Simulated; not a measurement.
# Se7Cu4Sm4, a composed functional: a self-consistent calculation at fixed positions

Program: an electronic-structure code (development build), plane waves with its own PAW datasets. The cell is a crystal's, with a point defect. It was generated, and needn't be a real material.

## Input

Lengths are in Å, energies in eV and positions fractional. Keys for the starting density, mixing and convergence are left out.

```yaml
crystal:
  lattice:
    - [6.428623, 0.00595, -0.021393]
    - [0.00659, 7.130038, -0.006759]
    - [-0.867393, -0.007207, 6.758971]
  atoms:
    - { symbol: Se, position: [0.90703, 0.891436, 0.215781] }
    - { symbol: Se, position: [0.910121, 0.608133, 0.712301] }
    - { symbol: Se, position: [0.098197, 0.115845, 0.780156] }
    - { symbol: Cu, position: [0.071634, 0.654456, 0.056008] }
    - { symbol: Cu, position: [0.922192, 0.159193, 0.454309] }
    - { symbol: Cu, position: [0.911975, 0.346172, 0.950568] }
    - { symbol: Cu, position: [0.092502, 0.845599, 0.549376] }
    - { symbol: Sm, position: [0.313979, 0.048598, 0.197962] }
    - { symbol: Sm, position: [0.687124, 0.548223, 0.31264] }
    - { symbol: Sm, position: [0.705521, 0.954339, 0.80601] }
    - { symbol: Sm, position: [0.292175, 0.452449, 0.690756] }
    - { symbol: Se, position: [0.566436, 0.277277, 0.00293] }
    - { symbol: Se, position: [0.439115, 0.770263, 0.496298] }
    - { symbol: Se, position: [0.443592, 0.745986, 0.019118] }
    - { symbol: Se, position: [0.581097, 0.228045, 0.501726] }
kpoints:
  mp_grid: { grid: [3, 3, 3], shift: [0.0, 0.0, 0.0] }
magnetization:
  spin_polarized: false
scf:
  occupations: { method: cold, width: 0.0235 }
  lower_state_search: "off"
hamiltonian:
  pseudopotentials: { kind: paw }
  xc:
    exchange: { pbe: { weight: 1.0, kappa: 1.086, mu: 0.1998 } }
    correlation: pbesol
total_charge: -2
basis:
  ecutwfc: 420
```

## Result

- Free energy: -97697.4067 eV per cell, -6513.1604 eV per atom (its zero depends on the PAW datasets)
- Energy extrapolated to zero smearing: -97697.4085 eV per cell
- Valence electrons: 254
- k-points at the start of the run: 14
- Spin: not polarised

Electrons near each atom are the smooth valence density's integral over a sphere (radii in Å: Se 1.40, Cu 1.40, Sm 1.40). The spheres may overlap, only waves up to 11 Å⁻¹ are summed, and the values aren't ionic charges.

| Atom | Electrons |
|---|---|
| Se 1 | 15.36 |
| Se 2 | 15.37 |
| Se 3 | 15.38 |
| Cu 4 | 18.69 |
| Cu 5 | 18.77 |
| Cu 6 | 18.73 |
| Cu 7 | 18.84 |
| Sm 8 | 13.93 |
| Sm 9 | 13.94 |
| Sm 10 | 13.90 |
| Sm 11 | 13.89 |
| Se 12 | 15.34 |
| Se 13 | 15.38 |
| Se 14 | 15.36 |
| Se 15 | 15.37 |

Long-wave Fourier components of the smooth valence density, as its integral over the cell times exp(-iG·r), in electrons:

| h k l | d, Å | Re | Im |
|---|---|---|---|
| 0 1 0 | 7.130 | 11.5 | 8.53 |
| 0 0 1 | 6.756 | 0.91 | 11.8 |
| 1 0 0 | 6.374 | 26.9 | 10.1 |
| 1 0 -1 | 4.971 | -5.22 | -14.1 |
| 0 1 -1 | 4.909 | -30.8 | 8.36 |
| 0 1 1 | 4.899 | -7.63 | -11.6 |
| 1 1 0 | 4.756 | 27.8 | -1.57 |
| 1 -1 0 | 4.748 | -15.3 | -12.5 |
| 1 0 1 | 4.361 | 8.29 | 15.1 |
| 1 1 -1 | 4.083 | -17.5 | 14.3 |
| 1 -1 -1 | 4.073 | 0.43 | 3.42 |
| 1 -1 1 | 3.720 | -41.1 | -2.90 |
| 1 1 1 | 3.720 | -35.3 | -11.0 |
| 0 2 0 | 3.565 | -30.3 | -8.64 |

A later search on this cell and these settings reached a state 1.0 meV per atom lower, so the state above isn't the ground state.
